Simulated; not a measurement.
# PdCs2Cl6, ωPBEh: a self-consistent calculation at fixed positions

Program: an electronic-structure code (development build), plane waves with its own PAW datasets. The cell is a known structure type with other elements put in, then strained and with its atoms displaced. It was generated, and needn't be a real material.

## Input

Lengths are in Å, energies in eV and positions fractional. Keys for the starting density, mixing and convergence are left out.

```yaml
crystal:
  lattice:
    - [-3.96291, 4.009572, 3.926365]
    - [3.934652, -4.063941, 3.951762]
    - [3.992508, 4.093539, -3.979245]
  atoms:
    - { symbol: Pd, position: [0.998968, 0.983365, 0.005112] }
    - { symbol: Cs, position: [0.762919, 0.259104, 0.495705] }
    - { symbol: Cs, position: [0.257842, 0.753624, 0.50048] }
    - { symbol: Cl, position: [0.821287, 0.805349, 0.593428] }
    - { symbol: Cl, position: [0.783645, 0.194491, 0.993748] }
    - { symbol: Cl, position: [0.225181, 0.225988, 0.430215] }
    - { symbol: Cl, position: [0.172396, 0.758031, 0.985882] }
    - { symbol: Cl, position: [0.6346, 0.625403, 0.982547] }
    - { symbol: Cl, position: [0.352664, 0.345211, 0.994704] }
kpoints:
  mp_grid: { grid: [2, 2, 2], shift: [0, 0, 0] }
magnetization:
  spin_polarized: false
scf:
  occupations: { method: gaussian, width: 0.2861 }
hamiltonian:
  pseudopotentials: { kind: paw }
  xc: wpbeh
basis:
  ecutwfc: 420
```

## Result

The hybrid ran on the mesh above. Its free energy and density were then corrected to a 3×3×3 mesh, by adding the change that a PBE run showed between the two meshes.

- Free energy: -24811.2442 eV per cell, -2756.8049 eV per atom (its zero depends on the PAW datasets)
- Valence electrons: 78
- k-points at the start of the run: 8
- Spin: not polarised

Electrons near each atom are the smooth valence density's integral over a sphere (radii in Å: Pd 1.40, Cs 1.40, Cl 1.28). The spheres may overlap, only waves up to 11 Å⁻¹ are summed, and the values aren't ionic charges.

| Atom | Electrons |
|---|---|
| Pd 1 | 17.26 |
| Cs 2 | 6.70 |
| Cs 3 | 6.69 |
| Cl 4 | 6.23 |
| Cl 5 | 6.22 |
| Cl 6 | 6.21 |
| Cl 7 | 6.28 |
| Cl 8 | 6.06 |
| Cl 9 | 6.06 |

Long-wave Fourier components of the smooth valence density, as the integral over the cell of the density times exp(-iG·r), in electrons:

| h k l | d, Å | Re | Im |
|---|---|---|---|
| 0 0 1 | 5.687 | 15.8 | 1.66 |
| 0 1 -1 | 5.686 | 14.6 | 2.09 |
| 1 -1 0 | 5.646 | 16.0 | -2.24 |
| 1 0 0 | 5.611 | 15.9 | -0.15 |
| 1 0 -1 | 5.607 | 14.4 | 0.97 |
| 0 1 0 | 5.568 | 13.2 | 0.98 |
| 1 -1 1 | 4.051 | 16.2 | -1.17 |
| 1 -1 -1 | 3.963 | 15.2 | -1.97 |
| 1 1 -1 | 3.939 | 20.6 | 3.38 |
| 0 1 -2 | 3.307 | 3.72 | 2.10 |
| 1 -2 1 | 3.283 | 3.95 | -2.05 |
| 1 0 1 | 3.269 | 4.42 | 1.01 |
| 1 0 -2 | 3.267 | 5.28 | 1.31 |
| 2 -1 0 | 3.261 | 3.83 | -2.40 |

This state isn't known to be the ground state.
